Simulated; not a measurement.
# S4Nd2Rb2, PBE +U: a self-consistent calculation at fixed positions

Program: an electronic-structure code (development build), plane waves with its own PAW datasets. The cell is a known structure type with other elements put in, at an estimated volume. It was generated, and needn't be a real material.

## Input

Lengths are in Å, energies in eV and positions fractional. Keys for the starting density, mixing and convergence are left out.

```yaml
crystal:
  lattice:
    - [0.0, 7.26152714, 0.0]
    - [-2.09622461, 1.21025419, 7.65155314]
    - [2.09622461, 1.21025419, 7.65155314]
  atoms:
    - { symbol: S, position: [0.38309, 0.85073, 0.85073] }
    - { symbol: S, position: [0.88309, 0.35073, 0.35073] }
    - { symbol: S, position: [0.11691, 0.64927, 0.64927] }
    - { symbol: S, position: [0.61691, 0.14927, 0.14927] }
    - { symbol: Nd, position: [0.25, 0.25, 0.25], spin: 3.0 }
    - { symbol: Nd, position: [0.75, 0.75, 0.75], spin: -3.0 }
    - { symbol: Rb, position: [0.0, 0.0, 0.0] }
    - { symbol: Rb, position: [0.5, 0.5, 0.5] }
kpoints:
  mp_grid: { grid: [3, 5, 5], shift: [0.5, 0.5, 0.5] }
magnetization:
  spin_polarized: true
scf:
  occupations: { method: methfessel_paxton, width: 0.1674 }
hamiltonian:
  pseudopotentials: { kind: paw }
  xc: pbe
  hubbard:
    projectors: all-electron-ortho-atomic
    sites: [{ species: Nd, l: f, u_eff: 5.34 }]
basis:
  ecutwfc: 420
```

## Result

- Free energy: -24818.3413 eV per cell, -3102.2927 eV per atom (its zero depends on the PAW datasets)
- Energy extrapolated to zero smearing: -24818.3413 eV per cell
- Valence electrons: 70
- k-points at the start of the run: 38 (the crystal's symmetry wasn't imposed)
- Spin: collinear
- Total spin moment of the cell: about 0.0 μB

Electrons near each atom are the smooth valence density's integral over a sphere (radii in Å: S 1.32, Nd 1.40, Rb 1.40). The spheres may overlap, only waves up to 11 Å⁻¹ are summed, and the values aren't ionic charges. The spin moments are the program's own, from other spheres that don't overlap.

| Atom | Electrons | Spin moment, μB |
|---|---|---|
| S 1 | 5.36 | -0.01 |
| S 2 | 5.36 | 0.01 |
| S 3 | 5.36 | -0.01 |
| S 4 | 5.36 | 0.01 |
| Nd 5 | 11.38 | 2.99 |
| Nd 6 | 11.38 | -2.99 |
| Rb 7 | 7.48 | 0.00 |
| Rb 8 | 7.48 | 0.00 |

Long-wave Fourier components of the smooth valence density, as its integral over the cell times exp(-iG·r), in electrons:

| h k l | d, Å | Re | Im |
|---|---|---|---|
| 0 1 1 | 7.652 | -15.2 | 0.00 |
| 0 2 2 | 3.826 | 15.0 | 0.00 |
| 1 0 1 | 3.586 | -4.02 | 0.00 |
| 1 1 0 | 3.586 | -4.02 | 0.00 |
| 2 0 0 | 3.586 | -4.02 | 0.00 |
| 1 0 -1 | 3.462 | 11.9 | 0.00 |
| 1 -1 0 | 3.462 | 11.9 | 0.00 |
| 2 1 1 | 3.462 | 11.9 | 0.00 |
| 1 1 2 | 3.068 | 32.3 | 0.00 |
| 1 2 1 | 3.068 | 32.3 | 0.00 |
| 2 -1 -1 | 3.068 | 32.3 | 0.00 |
| 1 -2 -1 | 2.848 | 0.39 | 0.00 |
| 1 -1 -2 | 2.848 | 0.39 | 0.00 |
| 2 2 2 | 2.848 | 0.39 | 0.00 |

This state isn't known to be the ground state. An open f shell has many self-consistent states, and a run often ends in a higher one.
